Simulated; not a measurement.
# PY, a composed functional: a self-consistent calculation at fixed positions

Program: an electronic-structure code (development build), plane waves with its own PAW datasets. The cell is a slab in vacuum. It was generated, and needn't be a real material.

## Input

Lengths are in Å, energies in eV and positions fractional. Keys for the starting density, mixing and convergence are left out.

```yaml
crystal:
  lattice:
    - [3.947078, 0.0, 0.0]
    - [-1.913385, -3.343021, 0.0]
    - [0.0, 0.0, 18.66390476]
  atoms:
    - { symbol: P, position: [0.704873, 0.237103, 0.54457547] }
    - { symbol: "Y", position: [0.393945, 0.561104, 0.45542453] }
kpoints:
  mp_grid: { grid: [5, 5, 1], shift: [0.0, 0.5, 0.0] }
magnetization:
  spin_polarized: false
scf:
  occupations: { method: cold, width: 0.0124 }
  lower_state_search: "off"
hamiltonian:
  pseudopotentials: { kind: paw }
  xc: { exchange: { pbe: 0.67, slater: 0.33 }, correlation: lyp }
efield:
  axis: 3
  dipole_correction: true
  amplitude: 0.098
basis:
  ecutwfc: 420
```

## Result

- Free energy: -4540.4257 eV per cell, -2270.2129 eV per atom (its zero depends on the PAW datasets)
- Energy extrapolated to zero smearing: -4540.4257 eV per cell
- Valence electrons: 16
- k-points at the start of the run: 13
- Spin: not polarised

Electrons near each atom are the smooth valence density's integral over a sphere (radii in Å: P 1.39, Y 1.40). The spheres may overlap, only waves up to 11 Å⁻¹ are summed, and the values aren't ionic charges.

| Atom | Electrons |
|---|---|
| P 1 | 4.21 |
| Y 2 | 8.87 |

Long-wave Fourier components of the smooth valence density, as the integral over the cell of the density times exp(-iG·r), in electrons:

| h k l | d, Å | Re | Im |
|---|---|---|---|
| 0 0 1 | 18.664 | -15.0 | -1.55 |
| 0 0 2 | 9.332 | 12.3 | 2.78 |
| 0 0 3 | 6.221 | -8.71 | -3.55 |
| 0 0 4 | 4.666 | 5.04 | 3.93 |
| 0 0 5 | 3.733 | -1.84 | -3.95 |
| 1 0 0 | 3.426 | -5.36 | -1.48 |
| 1 -1 0 | 3.372 | 0.69 | 4.65 |
| 1 0 1 | 3.369 | 3.55 | 2.54 |
| 1 0 -1 | 3.369 | 6.61 | 0.31 |
| 0 1 0 | 3.343 | -5.24 | -0.05 |
| 1 -1 1 | 3.318 | 0.81 | -5.70 |
| 1 -1 -1 | 3.318 | -2.16 | -3.11 |
| 0 1 1 | 3.291 | 6.08 | 1.54 |
| 0 1 -1 | 3.291 | 3.86 | -1.48 |

This state isn't known to be the ground state.
